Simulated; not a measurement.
# Ga2Rh2As4K4, a composed functional: a self-consistent calculation at fixed positions

Program: an electronic-structure code (development build), plane waves with its own PAW datasets. The cell is a known structure type with other elements put in, then strained and with its atoms displaced. It was generated, and needn't be a real material.

## Input

Lengths are in Å, energies in eV and positions fractional. Keys for the starting density, mixing and convergence are left out.

```yaml
crystal:
  lattice:
    - [-0.004916, 0.005642, 6.25319]
    - [6.398141, -0.006732, -0.005035]
    - [3.194126, 7.014701, -3.122758]
  atoms:
    - { symbol: Ga, position: [0.750976, 0.456576, 0.02082] }
    - { symbol: Ga, position: [0.228748, 0.513598, 0.979877] }
    - { symbol: Rh, position: [0.248391, 0.987959, 0.980086] }
    - { symbol: Rh, position: [0.73808, 0.979142, 0.978458] }
    - { symbol: As, position: [0.606223, 0.599295, 0.206472] }
    - { symbol: As, position: [0.342642, 0.416724, 0.81044] }
    - { symbol: As, position: [0.891321, 0.79549, 0.812562] }
    - { symbol: As, position: [0.066436, 0.189349, 0.196236] }
    - { symbol: K, position: [0.810899, 0.443297, 0.639823] }
    - { symbol: K, position: [0.200773, 0.543128, 0.356428] }
    - { symbol: K, position: [0.628035, 0.072775, 0.360725] }
    - { symbol: K, position: [0.290139, 0.918442, 0.63223] }
kpoints:
  mp_grid: { grid: [3, 3, 3], shift: [0.0, 0.5, 0.5] }
magnetization:
  spin_polarized: false
scf:
  occupations: { method: cold, width: 0.0504 }
  lower_state_search: "off"
hamiltonian:
  pseudopotentials: { kind: paw }
  xc: { exchange: { slater: 0.6, rpw86: 0.4 }, correlation: pbesol }
basis:
  ecutwfc: 420
```

## Result

- Free energy: -45376.3270 eV per cell, -3781.3606 eV per atom (its zero depends on the PAW datasets)
- Energy extrapolated to zero smearing: -45376.3267 eV per cell
- Valence electrons: 156
- k-points at the start of the run: 14
- Spin: not polarised

Electrons near each atom are the smooth valence density's integral over a sphere (radii in Å: Ga 1.40, Rh 1.40, As 1.40, K 1.40). The spheres may overlap, only waves up to 11 Å⁻¹ are summed, and the values aren't ionic charges.

| Atom | Electrons |
|---|---|
| Ga 1 | 12.34 |
| Ga 2 | 12.59 |
| Rh 3 | 15.94 |
| Rh 4 | 15.95 |
| As 5 | 14.06 |
| As 6 | 14.37 |
| As 7 | 14.20 |
| As 8 | 14.17 |
| K 9 | 7.92 |
| K 10 | 7.90 |
| K 11 | 7.89 |
| K 12 | 7.92 |

Long-wave Fourier components of the smooth valence density, as its integral over the cell times exp(-iG·r), in electrons:

| h k l | d, Å | Re | Im |
|---|---|---|---|
| 0 0 1 | 7.021 | 53.3 | 2.90 |
| 0 1 0 | 5.827 | -7.54 | 2.26 |
| 0 1 1 | 5.818 | -9.21 | 3.73 |
| 1 0 0 | 5.716 | 3.44 | -1.87 |
| 1 0 -1 | 5.708 | -2.39 | -3.32 |
| 1 -1 -1 | 4.476 | 1.60 | 3.43 |
| 1 1 0 | 4.468 | -1.15 | -0.47 |
| 0 1 -1 | 3.781 | 12.4 | -0.74 |
| 1 -1 0 | 3.779 | 17.3 | 4.61 |
| 0 1 2 | 3.774 | 8.84 | 3.96 |
| 1 1 -1 | 3.770 | 26.9 | 6.18 |
| 1 1 1 | 3.769 | -26.2 | -2.19 |
| 1 -1 -2 | 3.769 | -17.4 | -7.35 |
| 1 0 1 | 3.750 | 9.72 | 4.24 |

This state isn't known to be the ground state.
